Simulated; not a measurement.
# Ga4Li2Ru2Ba2Si2Zn2, a composed functional: a self-consistent calculation at fixed positions

Program: an electronic-structure code (development build), plane waves with its own PAW datasets. The cell is a stack of two films. It was generated, and needn't be a real material.

## Input

Lengths are in Å, energies in eV and positions fractional. Keys for the starting density, mixing and convergence are left out.

```yaml
crystal:
  lattice:
    - [4.429757, -0.030833, 0.03386]
    - [2.188175, 3.769685, 0.037864]
    - [0.13714, 0.097903, 17.817088]
  atoms:
    - { symbol: Ga, position: [0.498828, 0.547215, 0.1198] }
    - { symbol: Ga, position: [0.853525, 0.001116, 0.321454] }
    - { symbol: Ga, position: [0.949523, 0.918086, 0.025998] }
    - { symbol: Ga, position: [0.191264, 0.234349, 0.223426] }
    - { symbol: Li, position: [0.885901, 0.886991, 0.173328] }
    - { symbol: Li, position: [0.217806, 0.198892, 0.373401] }
    - { symbol: Ru, position: [0.18887, 0.269542, 0.072712] }
    - { symbol: Ru, position: [0.500498, 0.582461, 0.259945] }
    - { symbol: Ba, position: [0.723222, 0.639615, 0.623962] }
    - { symbol: Ba, position: [0.711709, 0.58261, 0.911142] }
    - { symbol: Si, position: [0.096989, 0.923132, 0.767285] }
    - { symbol: Si, position: [0.358669, 0.300709, 0.489211] }
    - { symbol: Zn, position: [0.086349, 0.879498, 0.487484] }
    - { symbol: Zn, position: [0.40175, 0.258599, 0.770527] }
kpoints:
  mp_grid: { grid: [5, 5, 1], shift: [0.0, 0.5, 0.5] }
magnetization:
  spin_polarized: false
scf:
  occupations: { method: fermi_dirac, width: 0.1139 }
  lower_state_search: "off"
hamiltonian:
  pseudopotentials: { kind: paw }
  xc: { exchange: pbe, correlation: lyp }
basis:
  ecutwfc: 420
```

## Result

- Free energy: -47096.9891 eV per cell, -3364.0707 eV per atom (its zero depends on the PAW datasets)
- Energy extrapolated to zero smearing: -47096.8455 eV per cell
- Valence electrons: 142
- k-points at the start of the run: 13
- Spin: not polarised

Electrons near each atom are the smooth valence density's integral over a sphere (radii in Å: Ga 1.40, Li 1.40, Ru 1.40, Ba 1.40, Si 1.40, Zn 1.40). The spheres may overlap, only waves up to 11 Å⁻¹ are summed, and the values aren't ionic charges.

| Atom | Electrons |
|---|---|
| Ga 1 | 12.26 |
| Ga 2 | 12.05 |
| Ga 3 | 12.22 |
| Ga 4 | 12.21 |
| Li 5 | 3.03 |
| Li 6 | 2.97 |
| Ru 7 | 15.20 |
| Ru 8 | 15.22 |
| Ba 9 | 7.36 |
| Ba 10 | 7.40 |
| Si 11 | 3.22 |
| Si 12 | 3.33 |
| Zn 13 | 11.39 |
| Zn 14 | 11.31 |

Long-wave Fourier components of the smooth valence density, as its integral over the cell times exp(-iG·r), in electrons:

| h k l | d, Å | Re | Im |
|---|---|---|---|
| 0 0 1 | 17.815 | 18.6 | -36.2 |
| 0 0 2 | 8.907 | -10.0 | -15.1 |
| 0 0 3 | 5.938 | -0.84 | -6.69 |
| 0 0 4 | 4.454 | 23.4 | -22.9 |
| 1 0 0 | 3.846 | 2.91 | -13.1 |
| 1 1 0 | 3.799 | 11.6 | 3.28 |
| 0 1 0 | 3.785 | 1.11 | -6.24 |
| 1 0 1 | 3.766 | -9.27 | -7.06 |
| 1 0 -1 | 3.754 | 3.45 | 0.26 |
| 1 1 1 | 3.730 | -13.4 | -18.5 |
| 0 1 1 | 3.711 | -12.1 | -9.34 |
| 1 1 -1 | 3.702 | -0.69 | 11.6 |
| 0 1 -1 | 3.694 | -8.65 | -9.63 |
| 0 0 5 | 3.563 | -14.1 | -14.6 |

This state isn't known to be the ground state.
